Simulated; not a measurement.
# O6HfNa2H6, PBE: a self-consistent calculation at fixed positions

Program: an electronic-structure code (development build), plane waves with its own PAW datasets. The cell is a slab in vacuum. It was generated, and needn't be a real material.

## Input

Lengths are in Å, energies in eV and positions fractional. Keys for the starting density, mixing and convergence are left out.

```yaml
crystal:
  lattice:
    - [9.696568, 0.0, 0.0]
    - [-1.731745, -5.52822, 0.0]
    - [0.0, 0.0, 13.119946]
  atoms:
    - { symbol: O, position: [0.206221, 0.384111, 0.144069] }
    - { symbol: O, position: [0.73188, 0.213991, 0.058971] }
    - { symbol: O, position: [0.690375, 0.629811, 0.167683] }
    - { symbol: O, position: [0.470053, 0.211832, 0.128786] }
    - { symbol: O, position: [0.487389, 0.662496, 0.019997] }
    - { symbol: O, position: [0.972325, 0.973317, 0.114375] }
    - { symbol: Hf, position: [0.605085, 0.435176, 0.048941] }
    - { symbol: Na, position: [0.083301, 0.660752, 0.110261] }
    - { symbol: Na, position: [0.582332, 0.93081, 0.169323] }
    - { symbol: H, position: [0.305677, 0.429651, 0.142347] }
    - { symbol: H, position: [0.813232, 0.26542, 0.075901] }
    - { symbol: H, position: [0.798749, 0.68667, 0.16914] }
    - { symbol: H, position: [0.348701, 0.168564, 0.120849] }
    - { symbol: H, position: [0.386639, 0.6169, 0.012888] }
    - { symbol: H, position: [0.859926, 0.91242, 0.092698] }
kpoints:
  mp_grid: { grid: [2, 3, 1], shift: [0.5, 0.0, 0.0] }
magnetization:
  spin_polarized: false
scf:
  occupations: { method: fermi_dirac }
  lower_state_search: "off"
hamiltonian:
  pseudopotentials: { kind: paw }
  xc: pbe
basis:
  ecutwfc: 420
```

## Result

- Free energy: -22195.0076 eV per cell, -1479.6672 eV per atom (its zero depends on the PAW datasets)
- Energy extrapolated to zero smearing: -22195.0051 eV per cell
- Valence electrons: 86
- k-points at the start of the run: 3
- Spin: not polarised

Electrons near each atom are the smooth valence density's integral over a sphere (radii in Å: O 0.95, Hf 1.40, Na 1.40, H 0.66). The spheres may overlap, only waves up to 11 Å⁻¹ are summed, and the values aren't ionic charges.

| Atom | Electrons |
|---|---|
| O 1 | 5.76 |
| O 2 | 6.06 |
| O 3 | 5.87 |
| O 4 | 5.82 |
| O 5 | 5.90 |
| O 6 | 5.59 |
| Hf 7 | 24.66 |
| Na 8 | 8.24 |
| Na 9 | 8.34 |
| H 10 | 1.21 |
| H 11 | 1.66 |
| H 12 | 0.95 |
| H 13 | 0.69 |
| H 14 | 1.12 |
| H 15 | 0.85 |

Long-wave Fourier components of the smooth valence density, as its integral over the cell times exp(-iG·r), in electrons:

| h k l | d, Å | Re | Im |
|---|---|---|---|
| 0 0 1 | 13.120 | 66.0 | -45.4 |
| 1 0 0 | 9.253 | -26.3 | 20.1 |
| 1 0 1 | 7.562 | -14.4 | 26.0 |
| 1 0 -1 | 7.562 | -29.9 | 7.80 |
| 0 0 2 | 6.560 | 23.2 | -60.0 |
| 1 -1 0 | 5.529 | 11.2 | -12.7 |
| 0 1 0 | 5.528 | -20.8 | -4.01 |
| 1 0 2 | 5.352 | -3.51 | 22.0 |
| 1 0 -2 | 5.352 | -24.4 | -0.42 |
| 1 -1 1 | 5.095 | 5.32 | -17.6 |
| 1 -1 -1 | 5.095 | 12.7 | -8.44 |
| 0 1 1 | 5.094 | -20.1 | -0.59 |
| 0 1 -1 | 5.094 | -20.1 | -10.3 |
| 2 0 0 | 4.627 | 12.8 | -33.5 |

This state isn't known to be the ground state.
